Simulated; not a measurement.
# Au2, r2SCAN: a self-consistent calculation at fixed positions

Program: an electronic-structure code (development build), plane waves with its own PAW datasets. The cell is a known structure type with other elements put in, then strained and with its atoms displaced. It was generated, and needn't be a real material.

## Input

Lengths are in Å, energies in eV and positions fractional. Keys for the starting density, mixing and convergence are left out.

```yaml
crystal:
  lattice:
    - [0.040272, 2.919549, 2.832797]
    - [3.014307, 0.00741, 2.865659]
    - [3.037498, 2.975603, -0.015781]
  atoms:
    - { symbol: Au, position: [0.998177, 0.027505, 0.029258] }
    - { symbol: Au, position: [0.231502, 0.245191, 0.245214] }
kpoints:
  mp_grid: { grid: [5, 5, 5], shift: [0.5, 0.5, 0.5] }
magnetization:
  spin_polarized: false
scf:
  occupations: { method: fermi_dirac }
  lower_state_search: "off"
hamiltonian:
  pseudopotentials: { kind: paw }
  xc: r2scan
basis:
  ecutwfc: 500
```

## Result

- Free energy: -26324.7010 eV per cell, -13162.3505 eV per atom (its zero depends on the PAW datasets)
- Energy extrapolated to zero smearing: -26324.6891 eV per cell
- Valence electrons: 38
- k-points at the start of the run: 63
- Spin: not polarised

Electrons near each atom are the smooth valence density's integral over a sphere (radii in Å: Au 1.40). The spheres may overlap, only waves up to 11 Å⁻¹ are summed, and the values aren't ionic charges.

| Atom | Electrons |
|---|---|
| Au 1 | 18.10 |
| Au 2 | 18.10 |

Long-wave Fourier components of the smooth valence density, as its integral over the cell times exp(-iG·r), in electrons:

| h k l | d, Å | Re | Im |
|---|---|---|---|
| 0 0 1 | 3.424 | 13.2 | -15.3 |
| 1 1 1 | 3.398 | 9.86 | 8.33 |
| 0 1 0 | 3.390 | 13.1 | -15.1 |
| 1 0 0 | 3.338 | 14.2 | -12.5 |
| 0 1 1 | 3.005 | -0.73 | -4.87 |
| 1 0 1 | 2.943 | -0.05 | -3.70 |
| 1 1 0 | 2.857 | -0.03 | -3.47 |
| 1 1 2 | 2.126 | 14.5 | -2.35 |
| 1 -1 0 | 2.080 | 15.0 | 2.03 |
| 1 2 1 | 2.077 | 14.0 | -2.20 |
| 0 1 -1 | 2.067 | 14.9 | 0.08 |
| 1 0 -1 | 2.064 | 14.8 | 2.09 |
| 2 1 1 | 2.033 | 14.0 | -0.29 |
| 1 2 2 | 1.811 | 5.93 | -9.61 |

This state isn't known to be the ground state.
